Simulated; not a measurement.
# Au2Cr2S4, r2SCAN +U: a self-consistent calculation at fixed positions

Program: an electronic-structure code (development build), plane waves with its own PAW datasets. The cell matches entry 1510099 of the Crystallography Open Database, at 1.039 times its volume per atom.

## Input

Lengths are in Å, energies in eV and positions fractional. Keys for the starting density, mixing and convergence are left out.

```yaml
crystal:
  lattice:
    - [1.76343715, 1.01811745, 7.24590719]
    - [-3.5268743, 2.0362349, 14.49181438]
    - [0.0, -2.03624502, 7.24590719]
  atoms:
    - { symbol: Au, position: [0.8327, 0.4164, 0.8327] }
    - { symbol: Au, position: [0.8327, 0.9164, 0.8327] }
    - { symbol: Cr, position: [0.3333, 0.16665, 0.3333] }
    - { symbol: Cr, position: [0.3333, 0.66665, 0.3333] }
    - { symbol: S, position: [0.9403, 0.4702, 0.9403] }
    - { symbol: S, position: [0.9403, 0.9702, 0.9403] }
    - { symbol: S, position: [0.7253, 0.3627, 0.7253] }
    - { symbol: S, position: [0.7253, 0.8627, 0.7253] }
kpoints:
  mp_grid: { grid: [6, 3, 6], shift: [0.5, 0.5, 0.5] }
magnetization:
  spin_polarized: true
scf:
  occupations: { method: gaussian, width: 0.0219 }
hamiltonian:
  pseudopotentials: { kind: paw }
  xc: r2scan
  hubbard:
    projectors: all-electron-ortho-atomic
    sites: [{ species: Cr, l: d, u_eff: 3.22 }]
basis:
  ecutwfc: 500
```

## Result

- Free energy: -36718.0639 eV per cell, -4589.7580 eV per atom (its zero depends on the PAW datasets)
- Energy extrapolated to zero smearing: -36718.0639 eV per cell
- Valence electrons: 90
- k-points at the start of the run: 33
- Spin: collinear
- Total spin moment of the cell: about 6.0 μB

Electrons near each atom are the smooth valence density's integral over a sphere (radii in Å: Au 1.40, Cr 1.40, S 1.32). The spheres may overlap, only waves up to 11 Å⁻¹ are summed, and the values aren't ionic charges. The spin moments are the program's own, from other spheres that don't overlap.

| Atom | Electrons | Spin moment, μB |
|---|---|---|
| Au 1 | 17.85 | -0.03 |
| Au 2 | 17.85 | -0.03 |
| Cr 3 | 13.38 | 2.96 |
| Cr 4 | 13.38 | 2.96 |
| S 5 | 5.54 | -0.13 |
| S 6 | 5.54 | -0.13 |
| S 7 | 5.56 | -0.13 |
| S 8 | 5.56 | -0.13 |

Long-wave Fourier components of the smooth valence density, as its integral over the cell times exp(-iG·r), in electrons:

| h k l | d, Å | Re | Im |
|---|---|---|---|
| 1 2 1 | 7.246 | 0.10 | -0.29 |
| 2 4 2 | 3.623 | 39.4 | 0.49 |
| 1 0 0 | 3.025 | 6.43 | 11.4 |
| 0 0 1 | 3.025 | 6.43 | 11.4 |
| 0 2 0 | 3.025 | 6.44 | 11.4 |
| 1 0 1 | 2.941 | -21.9 | 37.6 |
| 1 2 0 | 2.941 | -21.9 | 37.6 |
| 0 2 1 | 2.941 | -21.9 | 37.6 |
| 2 2 1 | 2.663 | -15.0 | -26.5 |
| 1 2 2 | 2.663 | -15.0 | -26.5 |
| 1 4 1 | 2.663 | -15.0 | -26.5 |
| 2 2 2 | 2.499 | -1.66 | 3.37 |
| 2 4 1 | 2.499 | -1.66 | 3.37 |
| 1 4 2 | 2.499 | -1.66 | 3.37 |

This state isn't known to be the ground state.
